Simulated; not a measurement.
# Sn4Nd4Rh4, PBE: a self-consistent calculation at fixed positions

Program: an electronic-structure code (development build), plane waves with its own PAW datasets. The cell is disordered. It was generated, and needn't be a real material.

## Input

Lengths are in Å, energies in eV and positions fractional. Keys for the starting density, mixing and convergence are left out.

```yaml
crystal:
  lattice:
    - [6.541431, 0.138995, 3.367422]
    - [-1.554758, 7.709449, -0.848506]
    - [-0.636012, -0.509575, 5.550478]
  atoms:
    - { symbol: Sn, position: [0.473005, 0.912714, 0.626484] }
    - { symbol: Sn, position: [0.342308, 0.112944, 0.310967] }
    - { symbol: Sn, position: [0.989213, 0.377132, 0.219518] }
    - { symbol: Sn, position: [0.358779, 0.315286, 0.978126] }
    - { symbol: Nd, position: [0.914131, 0.039466, 0.451358] }
    - { symbol: Nd, position: [0.615168, 0.56638, 0.270244] }
    - { symbol: Nd, position: [0.16287, 0.413113, 0.644846] }
    - { symbol: Nd, position: [0.684653, 0.94745, 0.035886] }
    - { symbol: Rh, position: [0.460995, 0.635168, 0.850351] }
    - { symbol: Rh, position: [0.12733, 0.031504, 0.879787] }
    - { symbol: Rh, position: [0.736301, 0.356721, 0.750608] }
    - { symbol: Rh, position: [0.152188, 0.779085, 0.490976] }
kpoints:
  mp_grid: { grid: [3, 3, 4], shift: [0.0, 0.0, 0.5] }
magnetization:
  spin_polarized: false
scf:
  occupations: { method: fermi_dirac }
  lower_state_search: "off"
hamiltonian:
  pseudopotentials: { kind: paw }
  xc: pbe
basis:
  ecutwfc: 420
```

## Result

- Free energy: -79026.4295 eV per cell, -6585.5358 eV per atom (its zero depends on the PAW datasets)
- Energy extrapolated to zero smearing: -79025.3308 eV per cell
- Valence electrons: 180
- k-points at the start of the run: 18
- Spin: not polarised

Electrons near each atom are the smooth valence density's integral over a sphere (radii in Å: Sn 1.40, Nd 1.40, Rh 1.40). The spheres may overlap, only waves up to 11 Å⁻¹ are summed, and the values aren't ionic charges.

| Atom | Electrons |
|---|---|
| Sn 1 | 12.44 |
| Sn 2 | 12.50 |
| Sn 3 | 12.38 |
| Sn 4 | 12.64 |
| Nd 5 | 11.71 |
| Nd 6 | 11.56 |
| Nd 7 | 11.70 |
| Nd 8 | 11.68 |
| Rh 9 | 16.21 |
| Rh 10 | 16.21 |
| Rh 11 | 16.09 |
| Rh 12 | 16.02 |

Long-wave Fourier components of the smooth valence density, as its integral over the cell times exp(-iG·r), in electrons:

| h k l | d, Å | Re | Im |
|---|---|---|---|
| 0 1 0 | 7.695 | 6.22 | -10.7 |
| 1 0 0 | 6.807 | -8.32 | -18.7 |
| 1 -1 0 | 5.550 | 7.89 | 7.32 |
| 0 0 1 | 5.223 | -1.70 | 15.7 |
| 1 0 1 | 5.008 | -11.9 | -2.85 |
| 1 1 0 | 4.742 | 10.6 | -24.6 |
| 1 -1 1 | 4.698 | 21.0 | 1.64 |
| 0 1 -1 | 4.560 | -3.48 | -10.4 |
| 0 1 1 | 4.117 | -10.5 | -16.9 |
| 0 2 0 | 3.848 | 18.6 | 17.9 |
| 1 1 1 | 3.829 | -0.66 | 19.5 |
| 1 0 -1 | 3.613 | -19.5 | 14.7 |
| 1 -2 0 | 3.601 | 12.5 | -2.93 |
| 1 -2 1 | 3.440 | 23.4 | 7.72 |

This state isn't known to be the ground state.
